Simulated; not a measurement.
# Rh2Sn2, a composed functional: a self-consistent calculation at fixed positions

Program: an electronic-structure code (development build), plane waves with its own PAW datasets. The cell matches entry 9008915 of the Crystallography Open Database, at 0.998 times its volume per atom.

## Input

Lengths are in Å, energies in eV and positions fractional. Keys for the starting density, mixing and convergence are left out.

```yaml
crystal:
  lattice:
    - [4.3375554, 0.0, 0.0]
    - [-2.1687777, 3.75643292, 0.0]
    - [0.0, 0.0, 5.55187103]
  atoms:
    - { symbol: Rh, position: [0.0, 0.0, 0.0] }
    - { symbol: Rh, position: [0.0, 0.0, 0.5] }
    - { symbol: Sn, position: [0.33333, 0.66667, 0.25] }
    - { symbol: Sn, position: [0.66666, 0.33333, 0.75] }
kpoints:
  mp_grid: { grid: [5, 5, 3], shift: [0.0, 0.0, 0.5] }
magnetization:
  spin_polarized: false
scf:
  occupations: { method: fermi_dirac }
  lower_state_search: "off"
hamiltonian:
  pseudopotentials: { kind: paw }
  xc: { exchange: { pbe: 0.48, rpw86: 0.52 }, correlation: pbe }
basis:
  ecutwfc: 420
```

## Result

- Free energy: -24952.2017 eV per cell, -6238.0504 eV per atom (its zero depends on the PAW datasets)
- Energy extrapolated to zero smearing: -24952.1599 eV per cell
- Valence electrons: 62
- k-points at the start of the run: 10
- Spin: not polarised

Electrons near each atom are the smooth valence density's integral over a sphere (radii in Å: Rh 1.40, Sn 1.40). The spheres may overlap, only waves up to 11 Å⁻¹ are summed, and the values aren't ionic charges.

| Atom | Electrons |
|---|---|
| Rh 1 | 16.15 |
| Rh 2 | 16.15 |
| Sn 3 | 12.16 |
| Sn 4 | 12.16 |

Long-wave Fourier components of the smooth valence density, as the integral over the cell of the density times exp(-iG·r), in electrons:

| h k l | d, Å | Re | Im |
|---|---|---|---|
| 0 1 0 | 3.756 | 15.5 | 0.00 |
| 1 0 0 | 3.756 | 15.5 | 0.00 |
| 1 -1 0 | 3.756 | 15.5 | 0.00 |
| 0 1 1 | 3.111 | 14.4 | 0.00 |
| 0 1 -1 | 3.111 | -14.4 | 0.00 |
| 1 0 1 | 3.111 | -14.4 | 0.00 |
| 1 0 -1 | 3.111 | 14.4 | 0.00 |
| 1 -1 1 | 3.111 | 14.4 | 0.00 |
| 1 -1 -1 | 3.111 | -14.4 | 0.00 |
| 0 0 2 | 2.776 | 4.72 | 0.00 |
| 0 1 2 | 2.232 | 21.6 | 0.00 |
| 0 1 -2 | 2.232 | 21.6 | 0.00 |
| 1 0 2 | 2.232 | 21.6 | 0.00 |
| 1 0 -2 | 2.232 | 21.6 | 0.00 |

This state isn't known to be the ground state.
